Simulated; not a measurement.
# Ta2As4, r2SCAN: a self-consistent calculation at fixed positions

Program: an electronic-structure code (development build), plane waves with its own PAW datasets. The cell is a known structure type with other elements put in, at an estimated volume. It was generated, and needn't be a real material.

## Input

Lengths are in Å, energies in eV and positions fractional. Keys for the starting density, mixing and convergence are left out.

```yaml
crystal:
  lattice:
    - [0.0, 3.372502, 0.0]
    - [4.633102, -1.686251, 0.0]
    - [-0.76706, 1.686251, -6.875131]
  atoms:
    - { symbol: Ta, position: [0.8452, 0.3922, 0.7018] }
    - { symbol: Ta, position: [0.1548, 0.6078, 0.2982] }
    - { symbol: As, position: [0.1665, 0.2568, 0.9688] }
    - { symbol: As, position: [0.8785, 0.7432, 0.0312] }
    - { symbol: As, position: [0.5933, 0.8021, 0.6067] }
    - { symbol: As, position: [0.3979, 0.1979, 0.3933] }
kpoints:
  mp_grid: { grid: [6, 4, 3], shift: [0.0, 0.0, 0.0] }
magnetization:
  spin_polarized: false
scf:
  occupations: { method: methfessel_paxton, width: 0.1647 }
  lower_state_search: "off"
hamiltonian:
  pseudopotentials: { kind: paw }
  xc: r2scan
basis:
  ecutwfc: 500
```

## Result

- Free energy: -39350.0203 eV per cell, -6558.3367 eV per atom (its zero depends on the PAW datasets)
- Energy extrapolated to zero smearing: -39350.0205 eV per cell
- Valence electrons: 86
- k-points at the start of the run: 38
- Spin: not polarised

Electrons near each atom are the smooth valence density's integral over a sphere (radii in Å: Ta 1.40, As 1.40). The spheres may overlap, only waves up to 11 Å⁻¹ are summed, and the values aren't ionic charges.

| Atom | Electrons |
|---|---|
| Ta 1 | 11.29 |
| Ta 2 | 11.29 |
| As 3 | 14.32 |
| As 4 | 14.32 |
| As 5 | 14.29 |
| As 6 | 14.29 |

Long-wave Fourier components of the smooth valence density, as the integral over the cell of the density times exp(-iG·r), in electrons:

| h k l | d, Å | Re | Im |
|---|---|---|---|
| 0 0 1 | 6.875 | -1.29 | 0.00 |
| 0 1 0 | 4.604 | -7.86 | 0.00 |
| 0 1 -1 | 4.038 | -3.98 | 0.00 |
| 0 1 1 | 3.643 | -2.19 | 0.00 |
| 0 0 2 | 3.438 | 12.7 | 0.00 |
| 1 0 0 | 3.112 | 3.42 | -2.26 |
| 1 -1 1 | 3.112 | 3.42 | -2.26 |
| 1 0 1 | 3.061 | 8.21 | -2.02 |
| 1 -1 0 | 3.061 | 8.21 | -2.02 |
| 0 1 -2 | 2.914 | -12.6 | 0.00 |
| 1 0 -1 | 2.653 | 33.7 | -0.65 |
| 1 -1 2 | 2.653 | 33.7 | -0.65 |
| 0 1 2 | 2.619 | 27.6 | 0.00 |
| 1 0 2 | 2.560 | 22.2 | -2.02 |

This state isn't known to be the ground state.
